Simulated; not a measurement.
# GeCu2Se4Cd, PBE with spin-orbit coupling: a self-consistent calculation at fixed positions

Program: an electronic-structure code (development build), plane waves with its own PAW datasets. The cell is strained, with displaced atoms. It was generated, and needn't be a real material.

## Input

Lengths are in Å, energies in eV and positions fractional. Keys for the starting density, mixing and convergence are left out.

```yaml
crystal:
  lattice:
    - [0.00844, 5.693709, -0.01794]
    - [5.642403, 0.00844, 0.022826]
    - [2.803475, 2.868323, -5.455142]
  atoms:
    - { symbol: Ge, position: [0.44646, 0.408229, 0.068007] }
    - { symbol: Cu, position: [0.286615, 0.726389, 0.484092] }
    - { symbol: Cu, position: [0.74737, 0.273099, 0.514522] }
    - { symbol: Se, position: [0.355532, 0.395816, 0.788852] }
    - { symbol: Se, position: [0.54811, 0.064029, 0.320781] }
    - { symbol: Se, position: [0.865945, 0.933399, 0.762044] }
    - { symbol: Se, position: [0.094262, 0.602993, 0.278594] }
    - { symbol: Cd, position: [0.05745, 0.968348, 0.03301] }
kpoints:
  mp_grid: { grid: [4, 4, 4], shift: [0.0, 0.0, 0.0] }
magnetization:
  noncollinear: true
  spin_orbit: true
scf:
  occupations: { method: gaussian, width: 0.0488 }
hamiltonian:
  pseudopotentials: { kind: paw_fr }
  xc: pbe
basis:
  ecutwfc: 420
```

## Result

- Free energy: -47678.4776 eV per cell, -5959.8097 eV per atom (its zero depends on the PAW datasets)
- Energy extrapolated to zero smearing: -47678.4775 eV per cell
- Valence electrons: 136
- k-points at the start of the run: 36
- Spin: spinor wavefunctions, with every site's spin moment under 0.01 μB

Electrons near each atom are the smooth valence density's integral over a sphere (radii in Å: Ge 1.40, Cu 1.40, Se 1.40, Cd 1.40). The spheres may overlap, only waves up to 11 Å⁻¹ are summed, and the values aren't ionic charges.

| Atom | Electrons |
|---|---|
| Ge 1 | 13.13 |
| Cu 2 | 19.08 |
| Cu 3 | 18.77 |
| Se 4 | 15.38 |
| Se 5 | 15.53 |
| Se 6 | 15.02 |
| Se 7 | 15.65 |
| Cd 8 | 19.21 |

Long-wave Fourier components of the smooth valence density, as its integral over the cell times exp(-iG·r), in electrons:

| h k l | d, Å | Re | Im |
|---|---|---|---|
| 0 0 1 | 5.457 | -10.5 | -7.52 |
| 1 0 1 | 5.061 | 2.06 | -8.76 |
| 1 0 0 | 5.035 | -0.44 | -13.5 |
| 0 1 0 | 5.029 | 5.15 | -2.93 |
| 0 1 1 | 4.996 | 14.1 | -1.19 |
| 1 1 1 | 4.014 | -7.66 | 17.8 |
| 1 -1 0 | 4.002 | -8.54 | -1.16 |
| 1 -1 1 | 3.243 | 48.8 | 25.3 |
| 1 1 0 | 3.235 | 41.1 | 42.8 |
| 1 1 2 | 3.231 | 39.8 | -53.0 |
| 1 -1 -1 | 3.212 | 70.1 | -46.8 |
| 1 0 2 | 3.075 | 2.64 | -8.81 |
| 0 1 -1 | 3.069 | -0.07 | -4.47 |
| 1 0 -1 | 3.057 | 17.5 | -12.5 |

This state isn't known to be the ground state.
